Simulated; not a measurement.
# K2LiAlF6, revPBE: a self-consistent calculation at fixed positions

Program: an electronic-structure code (development build), plane waves with its own PAW datasets. The cell is strained, with displaced atoms. It was generated, and needn't be a real material.

## Input

Lengths are in Å, energies in eV and positions fractional. Keys for the starting density, mixing and convergence are left out.

```yaml
crystal:
  lattice:
    - [-0.067086, 4.007867, 3.932524]
    - [3.987391, -0.037008, 3.902446]
    - [3.970097, 3.960496, -0.019714]
  atoms:
    - { symbol: K, position: [0.251519, 0.249007, 0.244399] }
    - { symbol: K, position: [0.783174, 0.75049, 0.725513] }
    - { symbol: Li, position: [0.542592, 0.520157, 0.467322] }
    - { symbol: Al, position: [0.998717, 0.011401, 0.950188] }
    - { symbol: F, position: [0.761801, 0.235276, 0.244976] }
    - { symbol: F, position: [0.225018, 0.790047, 0.244731] }
    - { symbol: F, position: [0.226511, 0.756905, 0.797845] }
    - { symbol: F, position: [0.775479, 0.238264, 0.752582] }
    - { symbol: F, position: [0.231662, 0.2419, 0.811778] }
    - { symbol: F, position: [0.742856, 0.775566, 0.22272] }
kpoints:
  mp_grid: { grid: [4, 4, 4], shift: [0.5, 0.5, 0.0] }
magnetization:
  spin_polarized: false
scf:
  occupations: { method: gaussian, width: 0.087 }
  lower_state_search: "off"
hamiltonian:
  pseudopotentials: { kind: paw }
  xc: revpbe
basis:
  ecutwfc: 420
```

## Result

- Free energy: -8699.4688 eV per cell, -869.9469 eV per atom (its zero depends on the PAW datasets)
- Energy extrapolated to zero smearing: -8699.4688 eV per cell
- Valence electrons: 66
- k-points at the start of the run: 32
- Spin: not polarised

Electrons near each atom are the smooth valence density's integral over a sphere (radii in Å: K 1.40, Li 1.40, Al 1.40, F 0.96). The spheres may overlap, only waves up to 11 Å⁻¹ are summed, and the values aren't ionic charges.

| Atom | Electrons |
|---|---|
| K 1 | 7.89 |
| K 2 | 7.88 |
| Li 3 | 3.33 |
| Al 4 | 4.33 |
| F 5 | 6.73 |
| F 6 | 6.73 |
| F 7 | 6.82 |
| F 8 | 6.81 |
| F 9 | 6.76 |
| F 10 | 6.77 |

Long-wave Fourier components of the smooth valence density, as its integral over the cell times exp(-iG·r), in electrons:

| h k l | d, Å | Re | Im |
|---|---|---|---|
| 1 0 0 | 4.651 | 4.35 | 0.51 |
| 0 1 0 | 4.604 | 3.39 | -0.03 |
| 0 0 1 | 4.579 | 4.15 | -1.00 |
| 1 1 1 | 4.549 | -1.57 | 0.53 |
| 0 1 1 | 4.011 | 2.87 | -2.45 |
| 1 0 1 | 4.002 | 2.64 | -1.27 |
| 1 1 0 | 3.927 | 2.94 | -0.21 |
| 1 -1 0 | 2.863 | 1.50 | -0.89 |
| 1 0 -1 | 2.824 | 1.57 | -6.65 |
| 2 1 1 | 2.806 | 0.76 | -1.33 |
| 1 1 2 | 2.804 | 0.41 | 2.05 |
| 0 1 -1 | 2.800 | 1.54 | 0.56 |
| 1 2 1 | 2.789 | 0.78 | -0.41 |
| 1 -1 -1 | 2.437 | -1.18 | 1.03 |

This state isn't known to be the ground state.
